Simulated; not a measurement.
# Sb2Be2Na, a composed functional: a self-consistent calculation at fixed positions

Program: an electronic-structure code (development build), plane waves with its own PAW datasets. The cell is a crystal's, with a point defect. It was generated, and needn't be a real material.

## Input

Lengths are in Å, energies in eV and positions fractional. Keys for the starting density, mixing and convergence are left out.

```yaml
crystal:
  lattice:
    - [4.089699, -0.026902, 0.011846]
    - [-2.068147, 3.570912, 0.122913]
    - [0.026642, 0.334581, 9.363546]
  atoms:
    - { symbol: Sb, position: [0.298502, 0.666265, 0.235686] }
    - { symbol: Sb, position: [0.684064, 0.38494, 0.76794] }
    - { symbol: Be, position: [0.31594, 0.660088, 0.746815] }
    - { symbol: Be, position: [0.719937, 0.307681, 0.25074] }
    - { symbol: Na, position: [0.963263, 0.039612, 0.513189] }
kpoints:
  mp_grid: { grid: [5, 5, 2], shift: [0.0, 0.5, 0.5] }
magnetization:
  spin_polarized: false
scf:
  occupations: { method: methfessel_paxton, width: 0.0528 }
  lower_state_search: "off"
hamiltonian:
  pseudopotentials: { kind: paw }
  xc: { exchange: r2scan, correlation: pbesol }
basis:
  ecutwfc: 500
```

## Result

- Free energy: -14693.8570 eV per cell, -2938.7714 eV per atom (its zero depends on the PAW datasets)
- Energy extrapolated to zero smearing: -14693.8563 eV per cell
- Valence electrons: 43
- k-points at the start of the run: 25
- Spin: not polarised

Electrons near each atom are the smooth valence density's integral over a sphere (radii in Å: Sb 1.40, Be 1.31, Na 1.40). The spheres may overlap, only waves up to 11 Å⁻¹ are summed, and the values aren't ionic charges.

| Atom | Electrons |
|---|---|
| Sb 1 | 13.31 |
| Sb 2 | 13.26 |
| Be 3 | 1.91 |
| Be 4 | 2.05 |
| Na 5 | 8.21 |

Long-wave Fourier components of the smooth valence density, as its integral over the cell times exp(-iG·r), in electrons:

| h k l | d, Å | Re | Im |
|---|---|---|---|
| 0 0 1 | 9.345 | -5.68 | 0.66 |
| 0 0 2 | 4.673 | -17.9 | -0.78 |
| 1 -1 0 | 3.564 | -4.76 | 1.36 |
| 0 1 0 | 3.550 | -6.59 | 0.23 |
| 1 0 0 | 3.523 | -0.55 | 1.30 |
| 0 1 1 | 3.401 | 5.88 | -0.30 |
| 1 -1 -1 | 3.365 | -22.2 | -7.97 |
| 1 0 1 | 3.343 | -24.2 | -1.99 |
| 1 -1 1 | 3.297 | 8.07 | 0.75 |
| 1 0 -1 | 3.253 | 9.25 | -0.84 |
| 0 1 -1 | 3.242 | -21.2 | 3.63 |
| 0 0 3 | 3.115 | -11.8 | 1.86 |
| 0 1 2 | 2.930 | 19.8 | -5.06 |
| 1 -1 -2 | 2.877 | 11.2 | 5.04 |

This state isn't known to be the ground state.
